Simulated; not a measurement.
# CsZn4As3, a composed functional: a self-consistent calculation at fixed positions

Program: an electronic-structure code (development build), plane waves with its own PAW datasets. The cell is a known structure type with other elements put in, at an estimated volume. It was generated, and needn't be a real material.

## Input

Lengths are in Å, energies in eV and positions fractional. Keys for the starting density, mixing and convergence are left out.

```yaml
crystal:
  lattice:
    - [4.21537, 0.0, 0.0]
    - [0.0, 4.21537, 0.0]
    - [0.0, 0.0, 10.464149]
  atoms:
    - { symbol: Cs, position: [0.0, 0.0, 0.5] }
    - { symbol: Zn, position: [0.0, 0.5, 0.15912] }
    - { symbol: Zn, position: [0.5, 0.0, 0.15912] }
    - { symbol: Zn, position: [0.0, 0.5, 0.84088] }
    - { symbol: Zn, position: [0.5, 0.0, 0.84088] }
    - { symbol: As, position: [0.5, 0.5, 0.29233] }
    - { symbol: As, position: [0.5, 0.5, 0.70767] }
    - { symbol: As, position: [0.0, 0.0, 0.0] }
kpoints:
  mp_grid: { grid: [4, 4, 2], shift: [0.0, 0.0, 0.0] }
magnetization:
  spin_polarized: false
scf:
  occupations: { method: gaussian, width: 0.0144 }
  lower_state_search: "off"
hamiltonian:
  pseudopotentials: { kind: paw }
  xc:
    exchange: { pbe: { weight: 1.0, kappa: 0.792, mu: 0.1803 } }
    correlation: pbesol
basis:
  ecutwfc: 420
```

## Result

- Free energy: -33401.1617 eV per cell, -4175.1452 eV per atom (its zero depends on the PAW datasets)
- Energy extrapolated to zero smearing: -33401.1617 eV per cell
- Valence electrons: 102
- k-points at the start of the run: 12
- Spin: not polarised

Electrons near each atom are the smooth valence density's integral over a sphere (radii in Å: Cs 1.40, Zn 1.40, As 1.40). The spheres may overlap, only waves up to 11 Å⁻¹ are summed, and the values aren't ionic charges.

| Atom | Electrons |
|---|---|
| Cs 1 | 6.74 |
| Zn 2 | 11.23 |
| Zn 3 | 11.23 |
| Zn 4 | 11.23 |
| Zn 5 | 11.23 |
| As 6 | 14.18 |
| As 7 | 14.18 |
| As 8 | 14.19 |

Long-wave Fourier components of the smooth valence density, as its integral over the cell times exp(-iG·r), in electrons:

| h k l | d, Å | Re | Im |
|---|---|---|---|
| 0 0 1 | 10.464 | 23.8 | 0.00 |
| 0 0 2 | 5.232 | -20.8 | 0.00 |
| 0 1 0 | 4.215 | -7.28 | 0.00 |
| 1 0 0 | 4.215 | -7.28 | 0.00 |
| 0 1 1 | 3.910 | 13.3 | 0.00 |
| 0 1 -1 | 3.910 | 13.3 | 0.00 |
| 1 0 1 | 3.910 | 13.3 | 0.00 |
| 1 0 -1 | 3.910 | 13.3 | 0.00 |
| 0 0 3 | 3.488 | -12.9 | 0.00 |
| 0 1 2 | 3.283 | 32.6 | 0.00 |
| 0 1 -2 | 3.283 | 32.6 | 0.00 |
| 1 0 2 | 3.283 | 32.6 | 0.00 |
| 1 0 -2 | 3.283 | 32.6 | 0.00 |
| 1 1 0 | 2.981 | -0.41 | 0.00 |

This state isn't known to be the ground state.
